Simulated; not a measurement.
# LaAs3Mn, PBE0: a self-consistent calculation at fixed positions

Program: an electronic-structure code (development build), plane waves with its own PAW datasets. The cell is a known structure type with other elements put in, at an estimated volume. It was generated, and needn't be a real material.

## Input

Lengths are in Å, energies in eV and positions fractional. Keys for the starting density, mixing and convergence are left out.

```yaml
crystal:
  lattice:
    - [4.573902, 0.0, 0.0]
    - [0.0, 4.573902, 0.0]
    - [0.0, 0.0, 4.573902]
  atoms:
    - { symbol: La, position: [0.0, 0.0, 0.0] }
    - { symbol: As, position: [0.5, 0.5, 0.0] }
    - { symbol: As, position: [0.0, 0.5, 0.5] }
    - { symbol: As, position: [0.5, 0.0, 0.5] }
    - { symbol: Mn, position: [0.5, 0.5, 0.5] }
kpoints:
  mp_grid: { grid: [2, 2, 2], shift: [0, 0, 0] }
magnetization:
  spin_polarized: false
scf:
  occupations: { method: fermi_dirac }
hamiltonian:
  pseudopotentials: { kind: paw }
  xc: pbe0
basis:
  ecutwfc: 420
```

## Result

The hybrid ran on the mesh above. Its free energy and density were then corrected to a 4×4×4 mesh, by adding the change that a PBE run showed between the two meshes.

- Free energy: -24722.3293 eV per cell, -4944.4659 eV per atom (its zero depends on the PAW datasets)
- Valence electrons: 71
- k-points at the start of the run: 4
- Spin: not polarised

Electrons near each atom are the smooth valence density's integral over a sphere (radii in Å: La 1.40, As 1.40, Mn 1.40). The spheres may overlap, only waves up to 11 Å⁻¹ are summed, and the values aren't ionic charges.

| Atom | Electrons |
|---|---|
| La 1 | 8.14 |
| As 2 | 14.29 |
| As 3 | 14.29 |
| As 4 | 14.29 |
| Mn 5 | 15.44 |

Long-wave Fourier components of the smooth valence density, as its integral over the cell times exp(-iG·r), in electrons:

| h k l | d, Å | Re | Im |
|---|---|---|---|
| 0 0 1 | 4.574 | -18.4 | 0.00 |
| 0 1 0 | 4.574 | -18.4 | 0.00 |
| 1 0 0 | 4.574 | -18.4 | 0.00 |
| 0 1 1 | 3.234 | 4.77 | 0.00 |
| 0 1 -1 | 3.234 | 4.77 | 0.00 |
| 1 0 1 | 3.234 | 4.77 | 0.00 |
| 1 0 -1 | 3.234 | 4.77 | 0.00 |
| 1 1 0 | 3.234 | 4.77 | 0.00 |
| 1 -1 0 | 3.234 | 4.77 | 0.00 |
| 1 1 1 | 2.641 | 21.0 | 0.00 |
| 1 1 -1 | 2.641 | 21.0 | 0.00 |
| 1 -1 1 | 2.641 | 21.0 | 0.00 |
| 1 -1 -1 | 2.641 | 21.0 | 0.00 |
| 0 0 2 | 2.287 | 35.0 | 0.00 |

A later search on this cell and these settings reached a state 128 meV per atom lower, so the state above isn't the ground state.
